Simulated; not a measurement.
# Rb2La4, a composed functional: a self-consistent calculation at fixed positions

Program: an electronic-structure code (development build), plane waves with its own PAW datasets. The cell is a known structure type with other elements put in, at an estimated volume. It was generated, and needn't be a real material.

## Input

Lengths are in Å, energies in eV and positions fractional. Keys for the starting density, mixing and convergence are left out.

```yaml
crystal:
  lattice:
    - [0.0, 0.0, 6.784167]
    - [4.192912, -4.192912, 3.392083]
    - [4.192912, 4.192912, -3.392083]
  atoms:
    - { symbol: Rb, position: [0.25, 0.0, 0.0] }
    - { symbol: Rb, position: [0.75, 0.0, 0.0] }
    - { symbol: La, position: [0.66, 0.5, 0.82] }
    - { symbol: La, position: [0.16, 0.18, 0.5] }
    - { symbol: La, position: [0.34, 0.5, 0.18] }
    - { symbol: La, position: [0.84, 0.82, 0.5] }
kpoints:
  mp_grid: { grid: [2, 2, 2], shift: [0, 0, 0] }
magnetization:
  spin_polarized: false
scf:
  occupations: { method: gaussian, width: 0.2253 }
hamiltonian:
  pseudopotentials: { kind: paw }
  xc: { preset: r2scan0, exx: 0.278 }
basis:
  ecutwfc: 500
```

## Result

The hybrid ran on the mesh above. Its free energy and density were then corrected to a 4×3×3 mesh, by adding the change that an r2SCAN run showed between the two meshes.

- Free energy: -31608.5949 eV per cell, -5268.0991 eV per atom (its zero depends on the PAW datasets)
- Valence electrons: 62
- k-points at the start of the run: 4
- Spin: not polarised

Electrons near each atom are the smooth valence density's integral over a sphere (radii in Å: Rb 1.40, La 1.40). The spheres may overlap, only waves up to 11 Å⁻¹ are summed, and the values aren't ionic charges.

| Atom | Electrons |
|---|---|
| Rb 1 | 7.58 |
| Rb 2 | 7.58 |
| La 3 | 8.11 |
| La 4 | 8.11 |
| La 5 | 8.11 |
| La 6 | 8.11 |

Long-wave Fourier components of the smooth valence density, as its integral over the cell times exp(-iG·r), in electrons:

| h k l | d, Å | Re | Im |
|---|---|---|---|
| 0 0 1 | 5.930 | 4.46 | 0.00 |
| 0 1 0 | 5.930 | 4.46 | 0.00 |
| 0 1 -1 | 4.193 | 0.84 | 0.00 |
| 0 1 1 | 4.193 | 0.84 | 0.00 |
| 2 1 -1 | 3.392 | 9.28 | 0.00 |
| 1 1 -2 | 3.282 | -13.4 | 0.00 |
| 1 0 1 | 3.282 | -13.4 | 0.00 |
| 1 0 -2 | 3.282 | 13.4 | 0.00 |
| 1 2 -1 | 3.282 | 13.4 | 0.00 |
| 1 1 1 | 3.282 | 13.4 | 0.00 |
| 1 2 0 | 3.282 | -13.4 | 0.00 |
| 1 -1 0 | 3.282 | 13.4 | 0.00 |
| 1 -1 -1 | 3.282 | -13.4 | 0.00 |
| 0 0 2 | 2.965 | 10.7 | 0.00 |

This state isn't known to be the ground state.
